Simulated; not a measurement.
# Ag2, r2SCAN: a self-consistent calculation at fixed positions

Program: an electronic-structure code (development build), plane waves with its own PAW datasets. The cell is a known structure type with other elements put in, at an estimated volume. It was generated, and needn't be a real material.

## Input

Lengths are in Å, energies in eV and positions fractional. Keys for the starting density, mixing and convergence are left out.

```yaml
crystal:
  lattice:
    - [1.942634, 3.36474, 0.0]
    - [-1.942634, 3.36474, 0.0]
    - [0.0, -2.243157, 3.379312]
  atoms:
    - { symbol: Ag, position: [0.23389, 0.23389, 0.70167] }
    - { symbol: Ag, position: [0.76611, 0.76611, 0.29833] }
kpoints:
  mp_grid: { grid: [6, 6, 5], shift: [0.5, 0.5, 0.5] }
magnetization:
  spin_polarized: false
scf:
  occupations: { method: cold, width: 0.024 }
  lower_state_search: "off"
hamiltonian:
  pseudopotentials: { kind: paw }
  xc: r2scan
basis:
  ecutwfc: 500
```

## Result

- Free energy: -15206.9354 eV per cell, -7603.4677 eV per atom (its zero depends on the PAW datasets)
- Energy extrapolated to zero smearing: -15206.9354 eV per cell
- Valence electrons: 38
- k-points at the start of the run: 54
- Spin: not polarised

Electrons near each atom are the smooth valence density's integral over a sphere (radii in Å: Ag 1.40). The spheres may overlap, only waves up to 11 Å⁻¹ are summed, and the values aren't ionic charges.

| Atom | Electrons |
|---|---|
| Ag 1 | 18.04 |
| Ag 2 | 18.04 |

Long-wave Fourier components of the smooth valence density, as its integral over the cell times exp(-iG·r), in electrons:

| h k l | d, Å | Re | Im |
|---|---|---|---|
| 0 0 1 | 3.379 | -8.21 | 0.00 |
| 1 1 -1 | 3.193 | 2.68 | 0.00 |
| 0 1 0 | 3.193 | 2.68 | 0.00 |
| 1 0 0 | 3.193 | 2.68 | 0.00 |
| 1 1 0 | 2.803 | -23.5 | 0.00 |
| 0 1 -1 | 2.803 | -23.5 | 0.00 |
| 1 0 -1 | 2.803 | -23.5 | 0.00 |
| 0 1 1 | 2.024 | 15.7 | 0.00 |
| 1 1 -2 | 2.024 | 15.7 | 0.00 |
| 1 0 1 | 2.024 | 15.7 | 0.00 |
| 1 2 -1 | 1.943 | 16.1 | 0.00 |
| 1 -1 0 | 1.943 | 16.2 | 0.00 |
| 2 1 -1 | 1.943 | 16.1 | 0.00 |
| 1 1 1 | 1.737 | 6.57 | 0.00 |

This state isn't known to be the ground state.
